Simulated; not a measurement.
# K4HgC2, r2SCAN: a self-consistent calculation at fixed positions

Program: an electronic-structure code (development build), plane waves with its own PAW datasets. The cell is a known structure type with other elements put in, at an estimated volume. It was generated, and needn't be a real material.

## Input

Lengths are in Å, energies in eV and positions fractional. Keys for the starting density, mixing and convergence are left out.

```yaml
crystal:
  lattice:
    - [2.760343, 4.781054, 0.0]
    - [-2.760343, 4.781054, 0.0]
    - [0.0, -3.187366, 8.753981]
  atoms:
    - { symbol: K, position: [0.3891, 0.3891, 0.1673] }
    - { symbol: K, position: [0.6109, 0.6109, 0.8327] }
    - { symbol: Hg, position: [0.0, 0.0, 0.0] }
    - { symbol: C, position: [0.0883, 0.0883, 0.2649] }
    - { symbol: C, position: [0.9117, 0.9117, 0.7351] }
    - { symbol: K, position: [0.208, 0.208, 0.624] }
    - { symbol: K, position: [0.792, 0.792, 0.376] }
kpoints:
  mp_grid: { grid: [4, 4, 2], shift: [0.5, 0.5, 0.5] }
magnetization:
  spin_polarized: false
scf:
  occupations: { method: fermi_dirac }
  lower_state_search: "off"
hamiltonian:
  pseudopotentials: { kind: paw }
  xc: r2scan
basis:
  ecutwfc: 500
```

## Result

- Free energy: -20494.1525 eV per cell, -2927.7361 eV per atom (its zero depends on the PAW datasets)
- Energy extrapolated to zero smearing: -20494.0560 eV per cell
- Valence electrons: 64
- k-points at the start of the run: 10
- Spin: not polarised

Electrons near each atom are the smooth valence density's integral over a sphere (radii in Å: K 1.40, Hg 1.40, C 1.06). The spheres may overlap, only waves up to 11 Å⁻¹ are summed, and the values aren't ionic charges.

| Atom | Electrons |
|---|---|
| K 1 | 7.83 |
| K 2 | 7.83 |
| Hg 3 | 18.64 |
| C 4 | 3.20 |
| C 5 | 3.20 |
| K 6 | 7.82 |
| K 7 | 7.82 |

Long-wave Fourier components of the smooth valence density, as its integral over the cell times exp(-iG·r), in electrons:

| h k l | d, Å | Re | Im |
|---|---|---|---|
| 0 0 1 | 8.754 | 14.6 | 0.00 |
| 0 1 0 | 4.704 | 15.4 | 0.00 |
| 1 0 0 | 4.704 | 15.4 | 0.00 |
| 1 1 -1 | 4.704 | 15.4 | 0.00 |
| 0 1 -1 | 4.492 | 9.87 | 0.00 |
| 1 0 -1 | 4.492 | 9.87 | 0.00 |
| 1 1 0 | 4.492 | 9.87 | 0.00 |
| 0 0 2 | 4.377 | 2.78 | 0.00 |
| 0 1 1 | 3.865 | 5.70 | 0.00 |
| 1 0 1 | 3.865 | 5.70 | 0.00 |
| 1 1 -2 | 3.865 | 5.70 | 0.00 |
| 1 1 1 | 3.536 | 30.8 | 0.00 |
| 0 1 -2 | 3.536 | 30.8 | 0.00 |
| 1 0 -2 | 3.536 | 30.8 | 0.00 |

This state isn't known to be the ground state.
